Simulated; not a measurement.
# Be4Co4, LDA: a self-consistent calculation at fixed positions

Program: an electronic-structure code (development build), plane waves with its own PAW datasets. The cell is disordered. It was generated, and needn't be a real material.

## Input

Lengths are in Å, energies in eV and positions fractional. Keys for the starting density, mixing and convergence are left out.

```yaml
crystal:
  lattice:
    - [4.044399, -0.477873, -0.006294]
    - [-0.470549, 5.014548, 0.595354]
    - [0.068225, -0.228014, 4.015411]
  atoms:
    - { symbol: Be, position: [0.588647, 0.84745, 0.010677] }
    - { symbol: Be, position: [0.484616, 0.051656, 0.507716] }
    - { symbol: Be, position: [0.119149, 0.163921, 0.164742] }
    - { symbol: Be, position: [0.047312, 0.765039, 0.333821] }
    - { symbol: Co, position: [0.802818, 0.456162, 0.73596] }
    - { symbol: Co, position: [0.985413, 0.061832, 0.676903] }
    - { symbol: Co, position: [0.572685, 0.444158, 0.233148] }
    - { symbol: Co, position: [0.322683, 0.57074, 0.691674] }
kpoints:
  mp_grid: { grid: [5, 4, 5], shift: [0.0, 0.5, 0.0] }
magnetization:
  spin_polarized: false
scf:
  occupations: { method: fermi_dirac, width: 0.0164 }
  lower_state_search: "off"
hamiltonian:
  pseudopotentials: { kind: paw }
  xc: lda
basis:
  ecutwfc: 420
```

## Result

- Free energy: -20600.9610 eV per cell, -2575.1201 eV per atom (its zero depends on the PAW datasets)
- Energy extrapolated to zero smearing: -20600.9574 eV per cell
- Valence electrons: 76
- k-points at the start of the run: 50
- Spin: not polarised

Electrons near each atom are the smooth valence density's integral over a sphere (radii in Å: Be 1.31, Co 1.39). The spheres may overlap, only waves up to 11 Å⁻¹ are summed, and the values aren't ionic charges.

| Atom | Electrons |
|---|---|
| Be 1 | 2.24 |
| Be 2 | 2.40 |
| Be 3 | 2.37 |
| Be 4 | 2.30 |
| Co 5 | 17.47 |
| Co 6 | 17.15 |
| Co 7 | 17.25 |
| Co 8 | 17.34 |

Long-wave Fourier components of the smooth valence density, as its integral over the cell times exp(-iG·r), in electrons:

| h k l | d, Å | Re | Im |
|---|---|---|---|
| 0 1 0 | 4.950 | -25.5 | -7.70 |
| 0 0 1 | 4.013 | -11.2 | 24.3 |
| 1 0 0 | 3.981 | -0.36 | 7.67 |
| 1 -1 0 | 3.479 | 13.7 | -1.19 |
| 0 1 1 | 3.222 | -3.14 | -0.61 |
| 0 1 -1 | 3.022 | 0.18 | 0.83 |
| 1 0 1 | 2.877 | -2.38 | 23.4 |
| 1 1 0 | 2.826 | 31.9 | -9.58 |
| 1 0 -1 | 2.778 | -7.57 | -16.7 |
| 1 -1 -1 | 2.649 | 12.4 | -0.14 |
| 1 -1 1 | 2.609 | -17.4 | -11.3 |
| 0 2 0 | 2.475 | 33.0 | -3.69 |
| 1 1 1 | 2.381 | -0.33 | 5.36 |
| 1 -2 0 | 2.333 | 15.5 | 15.4 |

This state isn't known to be the ground state.
